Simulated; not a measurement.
# Cs2Li2V2O8, LDA: a self-consistent calculation at fixed positions

Program: an electronic-structure code (development build), plane waves with its own PAW datasets. The cell is a known structure type with other elements put in, at an estimated volume. It was generated, and needn't be a real material.

## Input

Lengths are in Å, energies in eV and positions fractional. Keys for the starting density, mixing and convergence are left out.

```yaml
crystal:
  lattice:
    - [5.53343776, 0.0, 0.0]
    - [-2.76671838, 4.79210127, 0.0]
    - [0.0, 0.0, 9.34756051]
  atoms:
    - { symbol: Cs, position: [0.0, 0.0, 0.0] }
    - { symbol: Cs, position: [0.0, 0.0, 0.5] }
    - { symbol: Li, position: [0.3333, 0.6667, 0.184] }
    - { symbol: Li, position: [0.6667, 0.3333, 0.684] }
    - { symbol: V, position: [0.3333, 0.6667, 0.794] }
    - { symbol: V, position: [0.6667, 0.3333, 0.294] }
    - { symbol: O, position: [0.3333, 0.6667, 0.9721] }
    - { symbol: O, position: [0.6667, 0.3333, 0.4721] }
    - { symbol: O, position: [0.3922, 0.3537, 0.2372] }
    - { symbol: O, position: [0.6463, 0.0385, 0.2372] }
    - { symbol: O, position: [0.9615, 0.6078, 0.2372] }
    - { symbol: O, position: [0.3537, 0.3922, 0.7372] }
    - { symbol: O, position: [0.0385, 0.6463, 0.7372] }
    - { symbol: O, position: [0.6078, 0.9615, 0.7372] }
kpoints:
  mp_grid: { grid: [4, 4, 2], shift: [0.0, 0.0, 0.0] }
magnetization:
  spin_polarized: false
scf:
  occupations: { method: fermi_dirac }
  lower_state_search: "off"
hamiltonian:
  pseudopotentials: { kind: paw }
  xc: lda
basis:
  ecutwfc: 420
```

## Result

- Free energy: -21583.5614 eV per cell, -1541.6830 eV per atom (its zero depends on the PAW datasets)
- Energy extrapolated to zero smearing: -21583.3361 eV per cell
- Valence electrons: 98
- k-points at the start of the run: 14
- Spin: not polarised

Electrons near each atom are the smooth valence density's integral over a sphere (radii in Å: Cs 1.40, Li 1.40, V 1.40, O 0.95). The spheres may overlap, only waves up to 11 Å⁻¹ are summed, and the values aren't ionic charges.

| Atom | Electrons |
|---|---|
| Cs 1 | 6.68 |
| Cs 2 | 6.68 |
| Li 3 | 3.45 |
| Li 4 | 3.45 |
| V 5 | 15.60 |
| V 6 | 15.60 |
| O 7 | 5.65 |
| O 8 | 5.65 |
| O 9 | 5.65 |
| O 10 | 5.65 |
| O 11 | 5.65 |
| O 12 | 5.65 |
| O 13 | 5.65 |
| O 14 | 5.65 |

Long-wave Fourier components of the smooth valence density, as its integral over the cell times exp(-iG·r), in electrons:

| h k l | d, Å | Re | Im |
|---|---|---|---|
| 0 1 0 | 4.792 | -11.4 | 0.00 |
| 1 0 0 | 4.792 | -11.4 | 0.00 |
| 1 -1 0 | 4.792 | -11.4 | 0.00 |
| 0 0 2 | 4.674 | -31.6 | 5.94 |
| 0 1 1 | 4.264 | -19.0 | 14.9 |
| 0 1 -1 | 4.264 | 19.0 | 14.9 |
| 1 0 1 | 4.264 | 19.0 | -14.9 |
| 1 0 -1 | 4.264 | -19.0 | -14.9 |
| 1 -1 1 | 4.264 | -19.0 | 14.9 |
| 1 -1 -1 | 4.264 | 19.0 | 14.9 |
| 0 1 2 | 3.346 | 15.5 | -4.15 |
| 0 1 -2 | 3.346 | 15.5 | 4.15 |
| 1 0 2 | 3.346 | 15.5 | -4.15 |
| 1 0 -2 | 3.346 | 15.5 | 4.15 |

This state isn't known to be the ground state.
